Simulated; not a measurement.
# Na2As2Sn2, a composed functional: a self-consistent calculation at fixed positions

Program: an electronic-structure code (development build), plane waves with its own PAW datasets. The cell is a known structure type with other elements put in, then strained and with its atoms displaced. It was generated, and needn't be a real material.

## Input

Lengths are in Å, energies in eV and positions fractional. Keys for the starting density, mixing and convergence are left out.

```yaml
crystal:
  lattice:
    - [3.766211, -0.010919, -0.028867]
    - [-1.892562, 3.320109, 0.102485]
    - [-0.090368, 0.318285, 11.883879]
  atoms:
    - { symbol: Na, position: [0.355014, 0.654783, 0.014261] }
    - { symbol: Na, position: [0.625413, 0.251899, 0.492552] }
    - { symbol: As, position: [0.356149, 0.727216, 0.667999] }
    - { symbol: As, position: [0.662331, 0.323805, 0.156037] }
    - { symbol: Sn, position: [0.040628, 0.084069, 0.266958] }
    - { symbol: Sn, position: [0.963669, 0.929105, 0.769568] }
kpoints:
  mp_grid: { grid: [4, 4, 1], shift: [0, 0, 0] }
magnetization:
  spin_polarized: false
scf:
  occupations: { method: fermi_dirac }
hamiltonian:
  pseudopotentials: { kind: paw }
  xc:
    exchange: pbe
    correlation: pbe
    exx: { coeff: 0.342, omega: 0.228 }
basis:
  ecutwfc: 420
```

## Result

The hybrid ran on the mesh above. Its free energy and density were then corrected to a 6×5×2 mesh, by adding the change that a PBE run showed between the two meshes.

- Free energy: -24748.5808 eV per cell, -4124.7635 eV per atom (its zero depends on the PAW datasets)
- Valence electrons: 76
- k-points at the start of the run: 10
- Spin: not polarised

Electrons near each atom are the smooth valence density's integral over a sphere (radii in Å: Na 1.40, As 1.40, Sn 1.40). The spheres may overlap, only waves up to 11 Å⁻¹ are summed, and the values aren't ionic charges.

| Atom | Electrons |
|---|---|
| Na 1 | 8.33 |
| Na 2 | 8.28 |
| As 3 | 14.49 |
| As 4 | 14.43 |
| Sn 5 | 12.43 |
| Sn 6 | 12.49 |

Long-wave Fourier components of the smooth valence density, as the integral over the cell of the density times exp(-iG·r), in electrons:

| h k l | d, Å | Re | Im |
|---|---|---|---|
| 0 0 1 | 11.870 | 1.13 | -0.60 |
| 0 0 2 | 5.935 | -19.1 | -19.1 |
| 0 0 3 | 3.957 | -0.42 | -5.38 |
| 0 1 0 | 3.311 | 5.43 | -0.78 |
| 1 -1 0 | 3.281 | -2.91 | 0.75 |
| 1 0 0 | 3.266 | -4.22 | -0.08 |
| 0 1 1 | 3.234 | -30.4 | 6.24 |
| 1 -1 -1 | 3.195 | 13.0 | 3.21 |
| 1 0 1 | 3.160 | 11.3 | -1.02 |
| 0 1 -1 | 3.146 | 19.0 | -0.29 |
| 1 0 -1 | 3.139 | -9.36 | -0.14 |
| 1 -1 1 | 3.131 | -6.24 | 0.85 |
| 0 0 4 | 2.968 | 15.0 | 7.57 |
| 0 1 2 | 2.959 | -13.3 | 7.17 |

This state isn't known to be the ground state.
